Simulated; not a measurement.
# EuCl2, CAM-B3LYP: a self-consistent calculation at fixed positions

Program: an electronic-structure code (development build), plane waves with its own PAW datasets. The system is an isolated atom, molecule or cluster in a periodic box.

## Input

Lengths are in Å, energies in eV and positions fractional. Keys for the starting density, mixing and convergence are left out.

```yaml
crystal:
  lattice:
    - [9.892058, 0.0, 0.0]
    - [0.0, 12.251246, 0.0]
    - [0.0, 0.0, 11.201859]
  atoms:
    - { symbol: Eu, position: [0.43943442, 0.427696859, 0.407343866], spin: 7 }
    - { symbol: Cl, position: [0.56056558, 0.35481376, 0.611947373] }
    - { symbol: Cl, position: [0.464501886, 0.64518624, 0.388052627] }
kpoints:
  mp_grid: { grid: [1, 1, 1], shift: [0, 0, 0] }
magnetization:
  spin_polarized: true
scf:
  occupations: { method: gaussian, width: 0.0104 }
hamiltonian:
  pseudopotentials: { kind: paw }
  xc: cam_b3lyp
basis:
  ecutwfc: 420
```

## Result

- Free energy: -10966.0771 eV per cell, -3655.3590 eV per atom (its zero depends on the PAW datasets)
- Valence electrons: 31
- k-points at the start of the run: 1
- Spin: collinear
- Total spin moment of the cell: about 7.0 μB

Electrons near each atom are the smooth valence density's integral over a sphere (radii in Å: Eu 1.40, Cl 1.28). The spheres may overlap, only waves up to 11 Å⁻¹ are summed, and the values aren't ionic charges. The spin moments are the program's own, from other spheres that don't overlap.

| Atom | Electrons | Spin moment, μB |
|---|---|---|
| Eu 1 | 14.77 | 6.86 |
| Cl 2 | 6.19 | -0.02 |
| Cl 3 | 6.20 | -0.02 |

Long-wave Fourier components of the smooth valence density, as its integral over the cell times exp(-iG·r), in electrons:

| h k l | d, Å | Re | Im |
|---|---|---|---|
| 0 1 0 | 12.251 | -22.7 | -6.69 |
| 0 0 1 | 11.202 | -23.7 | -8.33 |
| 1 0 0 | 9.892 | -27.4 | -4.53 |
| 0 1 1 | 8.267 | 21.0 | 12.8 |
| 0 1 -1 | 8.267 | 14.0 | -1.84 |
| 1 1 0 | 7.696 | 20.9 | 9.98 |
| 1 -1 0 | 7.696 | 19.3 | -1.46 |
| 1 0 1 | 7.415 | 15.5 | 11.3 |
| 1 0 -1 | 7.415 | 26.5 | -3.88 |
| 1 1 1 | 6.343 | -14.9 | -13.0 |
| 1 1 -1 | 6.343 | -16.9 | -3.25 |
| 1 -1 1 | 6.343 | -8.01 | -7.06 |
| 1 -1 -1 | 6.343 | -22.3 | 9.52 |
| 0 2 0 | 6.126 | 5.51 | 10.9 |

This state isn't known to be the ground state.
